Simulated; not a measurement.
# Ag3BO3, PBE: a self-consistent calculation at fixed positions

Program: an electronic-structure code (development build), plane waves with its own PAW datasets. The cell matches entry 1509905 of the Crystallography Open Database, at 0.990 times its volume per atom.

## Input

Lengths are in Å, energies in eV and positions fractional. Keys for the starting density, mixing and convergence are left out.

```yaml
crystal:
  lattice:
    - [4.91932, 2.840171, 1.123078]
    - [-4.91932, 2.840171, 1.123078]
    - [0.0, -5.680342, 1.123078]
  atoms:
    - { symbol: Ag, position: [0.5005, 0.4995, 0.0] }
    - { symbol: Ag, position: [1.0, 0.5005, 0.4995] }
    - { symbol: Ag, position: [0.4995, 1.0, 0.5005] }
    - { symbol: B, position: [0.0, 0.0, 0.0] }
    - { symbol: O, position: [0.862, 0.138, 0.0] }
    - { symbol: O, position: [1.0, 0.862, 0.138] }
    - { symbol: O, position: [0.138, 0.0, 0.862] }
kpoints:
  mp_grid: { grid: [6, 6, 6], shift: [0.0, 0.0, 0.0] }
magnetization:
  spin_polarized: false
scf:
  occupations: { method: fermi_dirac }
  lower_state_search: "off"
hamiltonian:
  pseudopotentials: { kind: paw }
  xc: pbe
basis:
  ecutwfc: 420
```

## Result

- Free energy: -24628.1894 eV per cell, -3518.3128 eV per atom (its zero depends on the PAW datasets)
- Energy extrapolated to zero smearing: -24628.1801 eV per cell
- Valence electrons: 78
- k-points at the start of the run: 32
- Spin: not polarised

Electrons near each atom are the smooth valence density's integral over a sphere (radii in Å: Ag 1.40, B 1.15, O 0.95). The spheres may overlap, only waves up to 11 Å⁻¹ are summed, and the values aren't ionic charges.

| Atom | Electrons |
|---|---|
| Ag 1 | 18.05 |
| Ag 2 | 18.05 |
| Ag 3 | 18.05 |
| B 4 | 5.58 |
| O 5 | 5.86 |
| O 6 | 5.86 |
| O 7 | 5.86 |

Long-wave Fourier components of the smooth valence density, as its integral over the cell times exp(-iG·r), in electrons:

| h k l | d, Å | Re | Im |
|---|---|---|---|
| 0 1 -1 | 4.919 | -7.88 | -3.09 |
| 1 0 -1 | 4.919 | -7.88 | 3.09 |
| 1 -1 0 | 4.919 | -7.88 | -3.09 |
| 0 0 1 | 3.133 | -1.18 | 0.00 |
| 0 1 0 | 3.133 | -1.18 | 0.00 |
| 1 0 0 | 3.133 | -1.18 | 0.00 |
| 1 1 -2 | 2.840 | -14.2 | 0.00 |
| 1 -2 1 | 2.840 | -14.2 | 0.00 |
| 2 -1 -1 | 2.840 | -14.2 | 0.00 |
| 1 1 -1 | 2.643 | 38.0 | 0.00 |
| 1 -1 1 | 2.643 | 38.0 | 0.00 |
| 1 -1 -1 | 2.643 | 38.0 | 0.00 |
| 0 2 -2 | 2.460 | 28.0 | -8.83 |
| 2 0 -2 | 2.460 | 28.0 | 8.83 |

This state isn't known to be the ground state.
